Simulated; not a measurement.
# Li4Te2MgN2Be2, revPBE: a self-consistent calculation at fixed positions

Program: an electronic-structure code (development build), plane waves with its own PAW datasets. The cell is a stack of two films. It was generated, and needn't be a real material.

## Input

Lengths are in Å, energies in eV and positions fractional. Keys for the starting density, mixing and convergence are left out.

```yaml
crystal:
  lattice:
    - [3.822319, 0.013968, 0.000409]
    - [1.923254, 3.279503, -0.013895]
    - [0.001614, -0.064213, 14.886591]
  atoms:
    - { symbol: Li, position: [0.494453, 0.397969, 0.280939] }
    - { symbol: Li, position: [0.81178, 0.736747, 0.653019] }
    - { symbol: Li, position: [0.824514, 0.734568, 0.092423] }
    - { symbol: Li, position: [0.153094, 0.069619, 0.461208] }
    - { symbol: Te, position: [0.141637, 0.075515, 0.187635] }
    - { symbol: Te, position: [0.490905, 0.388443, 0.560881] }
    - { symbol: Mg, position: [0.05845, 0.499384, 0.881268] }
    - { symbol: "N", position: [0.373491, 0.838261, 0.940368] }
    - { symbol: "N", position: [0.720218, 0.164966, 0.82547] }
    - { symbol: Be, position: [0.37984, 0.846971, 0.801376] }
    - { symbol: Be, position: [0.720262, 0.183791, 0.960618] }
kpoints:
  mp_grid: { grid: [6, 6, 2], shift: [0.0, 0.0, 0.5] }
magnetization:
  spin_polarized: false
scf:
  occupations: { method: fermi_dirac }
  lower_state_search: "off"
hamiltonian:
  pseudopotentials: { kind: paw }
  xc: revpbe
basis:
  ecutwfc: 420
```

## Result

- Free energy: -17677.4756 eV per cell, -1607.0432 eV per atom (its zero depends on the PAW datasets)
- Energy extrapolated to zero smearing: -17677.4371 eV per cell
- Valence electrons: 68
- k-points at the start of the run: 36
- Spin: not polarised

Electrons near each atom are the smooth valence density's integral over a sphere (radii in Å: Li 1.40, Te 1.40, Mg 1.40, N 1.02, Be 1.31). The spheres may overlap, only waves up to 11 Å⁻¹ are summed, and the values aren't ionic charges.

| Atom | Electrons |
|---|---|
| Li 1 | 2.80 |
| Li 2 | 2.85 |
| Li 3 | 2.85 |
| Li 4 | 2.71 |
| Te 5 | 14.28 |
| Te 6 | 14.27 |
| Mg 7 | 9.27 |
| N 8 | 4.64 |
| N 9 | 4.65 |
| Be 10 | 1.62 |
| Be 11 | 1.70 |

Long-wave Fourier components of the smooth valence density, as its integral over the cell times exp(-iG·r), in electrons:

| h k l | d, Å | Re | Im |
|---|---|---|---|
| 0 0 1 | 14.886 | 5.33 | 3.72 |
| 0 0 2 | 7.443 | 1.79 | -5.19 |
| 0 0 3 | 4.962 | -23.9 | 25.9 |
| 0 0 4 | 3.721 | -7.78 | 1.41 |
| 1 1 0 | 3.311 | 5.12 | -1.16 |
| 1 0 0 | 3.290 | 0.06 | -8.07 |
| 0 1 0 | 3.272 | -1.80 | -9.44 |
| 1 1 -1 | 3.235 | 3.76 | -5.66 |
| 1 1 1 | 3.229 | -22.7 | -11.4 |
| 1 0 1 | 3.216 | 5.15 | -8.03 |
| 1 0 -1 | 3.209 | 21.5 | 2.33 |
| 0 1 -1 | 3.202 | 8.85 | 19.0 |
| 0 1 1 | 3.190 | 4.43 | -5.36 |
| 1 1 -2 | 3.030 | 3.71 | 11.5 |

This state isn't known to be the ground state.
